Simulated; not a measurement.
# CNd3B, a composed functional: a self-consistent calculation at fixed positions

Program: an electronic-structure code (development build), plane waves with its own PAW datasets. The cell is a known structure type with other elements put in, at an estimated volume. It was generated, and needn't be a real material.

## Input

Lengths are in Å, energies in eV and positions fractional. Keys for the starting density, mixing and convergence are left out.

```yaml
crystal:
  lattice:
    - [4.75168, 0.0, 0.0]
    - [0.0, 4.75168, 0.0]
    - [0.0, 0.0, 4.75168]
  atoms:
    - { symbol: C, position: [0.5, 0.5, 0.5] }
    - { symbol: Nd, position: [0.5, 0.5, 0.0] }
    - { symbol: Nd, position: [0.0, 0.5, 0.5] }
    - { symbol: Nd, position: [0.5, 0.0, 0.5] }
    - { symbol: B, position: [0.0, 0.0, 0.0] }
kpoints:
  mp_grid: { grid: [4, 4, 4], shift: [0.5, 0.5, 0.5] }
magnetization:
  spin_polarized: false
scf:
  occupations: { method: fermi_dirac, width: 0.0265 }
  lower_state_search: "off"
hamiltonian:
  pseudopotentials: { kind: paw }
  xc: { exchange: { b88: 0.89, rpbe: 0.11 }, correlation: pbe }
basis:
  ecutwfc: 420
```

## Result

- Free energy: -22469.1653 eV per cell, -4493.8331 eV per atom (its zero depends on the PAW datasets)
- Energy extrapolated to zero smearing: -22469.1011 eV per cell
- Valence electrons: 49
- k-points at the start of the run: 4
- Spin: not polarised

Electrons near each atom are the smooth valence density's integral over a sphere (radii in Å: C 1.06, Nd 1.40, B 1.15). The spheres may overlap, only waves up to 11 Å⁻¹ are summed, and the values aren't ionic charges.

| Atom | Electrons |
|---|---|
| C 1 | 3.90 |
| Nd 2 | 11.72 |
| Nd 3 | 11.72 |
| Nd 4 | 11.72 |
| B 5 | 2.14 |

Long-wave Fourier components of the smooth valence density, as its integral over the cell times exp(-iG·r), in electrons:

| h k l | d, Å | Re | Im |
|---|---|---|---|
| 0 0 1 | 4.752 | -11.1 | 0.00 |
| 0 1 0 | 4.752 | -11.1 | 0.00 |
| 1 0 0 | 4.752 | -11.1 | 0.00 |
| 0 1 1 | 3.360 | -3.05 | 0.00 |
| 0 1 -1 | 3.360 | -3.05 | 0.00 |
| 1 0 1 | 3.360 | -3.05 | 0.00 |
| 1 0 -1 | 3.360 | -3.05 | 0.00 |
| 1 1 0 | 3.360 | -3.05 | 0.00 |
| 1 -1 0 | 3.360 | -3.05 | 0.00 |
| 1 1 1 | 2.743 | 16.2 | 0.00 |
| 1 1 -1 | 2.743 | 16.2 | 0.00 |
| 1 -1 1 | 2.743 | 16.2 | 0.00 |
| 1 -1 -1 | 2.743 | 16.2 | 0.00 |
| 0 0 2 | 2.376 | 16.1 | 0.00 |

This state isn't known to be the ground state.
